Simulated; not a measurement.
# O6Sc2Pt2, a composed functional: a self-consistent calculation at fixed positions

Program: an electronic-structure code (development build), plane waves with its own PAW datasets. The cell is a known structure type with other elements put in, at an estimated volume, with no exact symmetry. It was generated, and needn't be a real material.

## Input

Lengths are in Å, energies in eV and positions fractional. Keys for the starting density, mixing and convergence are left out.

```yaml
crystal:
  lattice:
    - [3.09012608, -0.03194454, -0.02388125]
    - [1.59575427, -4.86467469, -0.00242613]
    - [0.05617011, 0.0141033, -7.18210378]
  atoms:
    - { symbol: O, position: [0.930927, 0.196751, 0.729303] }
    - { symbol: O, position: [0.08973, 0.866311, 0.23682] }
    - { symbol: Sc, position: [0.216131, 0.489956, 0.7471] }
    - { symbol: Sc, position: [0.741948, 0.491251, 0.254952] }
    - { symbol: O, position: [0.634603, 0.741876, 0.951854] }
    - { symbol: O, position: [0.336349, 0.251519, 0.458482] }
    - { symbol: O, position: [0.350374, 0.244076, 0.05414] }
    - { symbol: O, position: [0.679863, 0.753047, 0.54209] }
    - { symbol: Pt, position: [0.974253, 0.984018, 0.00016] }
    - { symbol: Pt, position: [0.971645, 0.011229, 0.503535] }
kpoints:
  mp_grid: { grid: [6, 4, 3], shift: [0.5, 0.0, 0.5] }
magnetization:
  spin_polarized: false
scf:
  occupations: { method: fermi_dirac, width: 0.0452 }
  lower_state_search: "off"
hamiltonian:
  pseudopotentials: { kind: paw }
  xc: { exchange: { pbe: 0.12, rpbe: 0.88 }, correlation: pbe }
basis:
  ecutwfc: 420
```

## Result

- Free energy: -32760.4841 eV per cell, -3276.0484 eV per atom (its zero depends on the PAW datasets)
- Energy extrapolated to zero smearing: -32760.4593 eV per cell
- Valence electrons: 94
- k-points at the start of the run: 36
- Spin: not polarised

Electrons near each atom are the smooth valence density's integral over a sphere (radii in Å: O 0.95, Sc 1.40, Pt 1.40). The spheres may overlap, only waves up to 11 Å⁻¹ are summed, and the values aren't ionic charges.

| Atom | Electrons |
|---|---|
| O 1 | 5.85 |
| O 2 | 5.85 |
| Sc 3 | 9.76 |
| Sc 4 | 9.46 |
| O 5 | 5.78 |
| O 6 | 5.80 |
| O 7 | 5.72 |
| O 8 | 5.79 |
| Pt 9 | 17.94 |
| Pt 10 | 18.11 |

Long-wave Fourier components of the smooth valence density, as its integral over the cell times exp(-iG·r), in electrons:

| h k l | d, Å | Re | Im |
|---|---|---|---|
| 0 0 1 | 7.181 | -0.95 | 0.13 |
| 0 1 0 | 4.848 | 17.2 | -1.65 |
| 0 1 -1 | 4.026 | -2.53 | 4.84 |
| 0 1 1 | 4.010 | 3.11 | 1.69 |
| 0 0 2 | 3.591 | 17.0 | -2.75 |
| 1 1 0 | 2.961 | 12.4 | 1.59 |
| 1 0 0 | 2.926 | 19.8 | 3.08 |
| 0 1 -2 | 2.891 | 29.8 | 3.71 |
| 0 1 2 | 2.880 | 27.0 | 0.24 |
| 1 1 1 | 2.751 | -3.83 | -1.94 |
| 1 0 1 | 2.725 | 2.05 | 1.06 |
| 1 1 -1 | 2.725 | 5.22 | 3.89 |
| 1 0 -1 | 2.695 | -4.68 | -3.09 |
| 0 2 0 | 2.424 | 8.54 | 2.72 |

This state isn't known to be the ground state.
